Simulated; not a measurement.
# In4Co6S4, r2SCAN: a self-consistent calculation at fixed positions

Program: an electronic-structure code (development build), plane waves with its own PAW datasets. The cell is a slab in vacuum. It was generated, and needn't be a real material.

## Input

Lengths are in Å, energies in eV and positions fractional. Keys for the starting density, mixing and convergence are left out.

```yaml
crystal:
  lattice:
    - [5.437242, 0.0, 0.0]
    - [2.737366, -5.001206, 0.0]
    - [0.0, 0.0, 16.353472]
  atoms:
    - { symbol: In, position: [0.948576, 0.944333, 0.035476] }
    - { symbol: In, position: [0.511812, 0.699328, 0.307934] }
    - { symbol: Co, position: [0.772756, 0.290398, 0.18087] }
    - { symbol: Co, position: [0.376735, 0.028526, 0.432063] }
    - { symbol: Co, position: [0.407745, 0.467344, 0.040949] }
    - { symbol: Co, position: [0.080626, 0.159101, 0.312255] }
    - { symbol: Co, position: [0.967506, 0.476718, 0.032928] }
    - { symbol: Co, position: [0.566579, 0.19473, 0.306882] }
    - { symbol: S, position: [0.559162, 0.766616, 0.110556] }
    - { symbol: S, position: [0.20719, 0.415845, 0.378206] }
    - { symbol: S, position: [0.042282, 0.838743, 0.249283] }
    - { symbol: S, position: [0.58824, 0.649696, 0.506702] }
    - { symbol: In, position: [0.271988, 0.328644, 0.184577] }
    - { symbol: In, position: [0.951558, 0.988034, 0.438858] }
kpoints:
  mp_grid: { grid: [4, 4, 1], shift: [0.5, 0.0, 0.0] }
magnetization:
  spin_polarized: false
scf:
  occupations: { method: cold, width: 0.0218 }
  lower_state_search: "off"
hamiltonian:
  pseudopotentials: { kind: paw }
  xc: r2scan
basis:
  ecutwfc: 500
```

## Result

- Free energy: -56853.4004 eV per cell, -4060.9572 eV per atom (its zero depends on the PAW datasets)
- Energy extrapolated to zero smearing: -56853.4005 eV per cell
- Valence electrons: 178
- k-points at the start of the run: 8
- Spin: not polarised

Electrons near each atom are the smooth valence density's integral over a sphere (radii in Å: In 1.40, Co 1.39, S 1.32). The spheres may overlap, only waves up to 11 Å⁻¹ are summed, and the values aren't ionic charges.

| Atom | Electrons |
|---|---|
| In 1 | 11.36 |
| In 2 | 11.48 |
| Co 3 | 16.43 |
| Co 4 | 16.98 |
| Co 5 | 16.33 |
| Co 6 | 17.17 |
| Co 7 | 16.33 |
| Co 8 | 16.94 |
| S 9 | 5.18 |
| S 10 | 5.66 |
| S 11 | 5.46 |
| S 12 | 5.09 |
| In 13 | 11.53 |
| In 14 | 11.39 |

Long-wave Fourier components of the smooth valence density, as its integral over the cell times exp(-iG·r), in electrons:

| h k l | d, Å | Re | Im |
|---|---|---|---|
| 0 0 1 | 16.354 | 7.77 | -106 |
| 0 0 2 | 8.177 | 8.82 | 9.15 |
| 0 0 3 | 5.451 | 31.5 | -27.3 |
| 0 1 0 | 5.001 | 2.76 | -34.9 |
| 1 1 0 | 4.785 | 9.90 | -4.82 |
| 0 1 1 | 4.783 | -77.3 | -8.73 |
| 0 1 -1 | 4.783 | -9.86 | 4.79 |
| 1 0 0 | 4.769 | -1.81 | -6.56 |
| 1 1 1 | 4.592 | 2.96 | 9.82 |
| 1 1 -1 | 4.592 | 13.1 | 27.4 |
| 1 0 1 | 4.579 | 12.7 | 14.9 |
| 1 0 -1 | 4.579 | 18.8 | 3.46 |
| 0 1 2 | 4.266 | -5.89 | 60.4 |
| 0 1 -2 | 4.266 | -8.60 | -10.7 |

This state isn't known to be the ground state.
